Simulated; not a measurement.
# Ca2Sb4, PBE: a self-consistent calculation at fixed positions

Program: an electronic-structure code (development build), plane waves with its own PAW datasets. The cell is a known structure type with other elements put in, then strained and with its atoms displaced. It was generated, and needn't be a real material.

## Input

Lengths are in Å, energies in eV and positions fractional. Keys for the starting density, mixing and convergence are left out.

```yaml
crystal:
  lattice:
    - [6.087157, 0.076751, 0.189681]
    - [0.086391, 7.021958, -0.009294]
    - [0.102514, -0.004463, 3.296413]
  atoms:
    - { symbol: Ca, position: [0.984614, 0.006663, 0.021182] }
    - { symbol: Ca, position: [0.510934, 0.504003, 0.511886] }
    - { symbol: Sb, position: [0.171889, 0.378575, 0.018064] }
    - { symbol: Sb, position: [0.804067, 0.631967, 0.983871] }
    - { symbol: Sb, position: [0.665652, 0.139701, 0.458665] }
    - { symbol: Sb, position: [0.31745, 0.859604, 0.505475] }
kpoints:
  mp_grid: { grid: [3, 3, 6], shift: [0.5, 0.0, 0.0] }
magnetization:
  spin_polarized: false
scf:
  occupations: { method: fermi_dirac }
  lower_state_search: "off"
hamiltonian:
  pseudopotentials: { kind: paw }
  xc: pbe
basis:
  ecutwfc: 420
```

## Result

- Free energy: -29568.3056 eV per cell, -4928.0509 eV per atom (its zero depends on the PAW datasets)
- Energy extrapolated to zero smearing: -29568.2513 eV per cell
- Valence electrons: 80
- k-points at the start of the run: 28
- Spin: not polarised

Electrons near each atom are the smooth valence density's integral over a sphere (radii in Å: Ca 1.40, Sb 1.40). The spheres may overlap, only waves up to 11 Å⁻¹ are summed, and the values aren't ionic charges.

| Atom | Electrons |
|---|---|
| Ca 1 | 9.00 |
| Ca 2 | 9.15 |
| Sb 3 | 13.22 |
| Sb 4 | 13.33 |
| Sb 5 | 13.31 |
| Sb 6 | 13.24 |

Long-wave Fourier components of the smooth valence density, as its integral over the cell times exp(-iG·r), in electrons:

| h k l | d, Å | Re | Im |
|---|---|---|---|
| 0 1 0 | 7.020 | -1.68 | 0.52 |
| 1 0 0 | 6.077 | -1.49 | 1.56 |
| 1 1 0 | 4.653 | 2.39 | -0.72 |
| 1 -1 0 | 4.539 | 0.89 | 0.49 |
| 0 2 0 | 3.510 | 8.58 | -0.88 |
| 0 0 1 | 3.292 | 0.14 | -2.61 |
| 1 2 0 | 3.073 | 33.8 | 1.93 |
| 2 0 0 | 3.038 | -11.1 | -2.62 |
| 1 -2 0 | 3.007 | -30.3 | -1.89 |
| 0 1 -1 | 2.985 | -8.84 | 2.12 |
| 0 1 1 | 2.976 | -15.6 | -2.51 |
| 1 0 1 | 2.973 | 26.7 | 1.07 |
| 1 0 -1 | 2.822 | 24.4 | 1.62 |
| 2 1 0 | 2.814 | -17.6 | -0.26 |

This state isn't known to be the ground state.
